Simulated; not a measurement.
# MgI2, r2SCAN with spin-orbit coupling: a self-consistent calculation at fixed positions

Program: an electronic-structure code (development build), plane waves with its own PAW datasets. The cell is strained, with displaced atoms. It was generated, and needn't be a real material.

## Input

Lengths are in Å, energies in eV and positions fractional. Keys for the starting density, mixing and convergence are left out.

```yaml
crystal:
  lattice:
    - [4.104942, -0.000103, 0.000746]
    - [-2.05256, 3.558374, -0.000363]
    - [0.001232, 1.8e-05, 6.789297]
  atoms:
    - { symbol: Mg, position: [0.99078, 0.984028, 0.992369] }
    - { symbol: I, position: [0.323342, 0.660781, 0.749782] }
    - { symbol: I, position: [0.669301, 0.32624, 0.257616] }
kpoints:
  mp_grid: { grid: [5, 5, 3], shift: [0.0, 0.0, 0.5] }
magnetization:
  noncollinear: true
  spin_orbit: true
scf:
  occupations: { method: fermi_dirac }
hamiltonian:
  pseudopotentials: { kind: paw_fr }
  xc: r2scan
basis:
  ecutwfc: 500
```

## Result

- Free energy: -16961.9470 eV per cell, -5653.9823 eV per atom (its zero depends on the PAW datasets)
- Energy extrapolated to zero smearing: -16961.9470 eV per cell
- Valence electrons: 44
- k-points at the start of the run: 38
- Spin: spinor wavefunctions, with every site's spin moment under 0.01 μB

Electrons near each atom are the smooth valence density's integral over a sphere (radii in Å: Mg 1.40, I 1.40). The spheres may overlap, only waves up to 11 Å⁻¹ are summed, and the values aren't ionic charges.

| Atom | Electrons |
|---|---|
| Mg 1 | 8.76 |
| I 2 | 15.17 |
| I 3 | 15.15 |

Long-wave Fourier components of the smooth valence density, as its integral over the cell times exp(-iG·r), in electrons:

| h k l | d, Å | Re | Im |
|---|---|---|---|
| 0 0 1 | 6.789 | 8.23 | 0.41 |
| 0 1 0 | 3.558 | -4.02 | 0.29 |
| 1 -1 0 | 3.556 | -4.93 | -0.10 |
| 1 0 0 | 3.556 | -3.26 | 0.19 |
| 0 0 2 | 3.395 | -15.0 | 1.76 |
| 0 1 1 | 3.152 | -11.0 | 0.75 |
| 0 1 -1 | 3.152 | 25.7 | 1.56 |
| 1 -1 1 | 3.150 | -10.4 | 0.76 |
| 1 0 1 | 3.150 | 26.0 | 0.76 |
| 1 -1 -1 | 3.150 | 25.2 | -0.55 |
| 1 0 -1 | 3.150 | -11.3 | -0.78 |
| 0 1 2 | 2.456 | 15.2 | 1.21 |
| 0 1 -2 | 2.456 | 14.0 | 0.67 |
| 1 -1 2 | 2.456 | 15.9 | -0.27 |

This state isn't known to be the ground state.
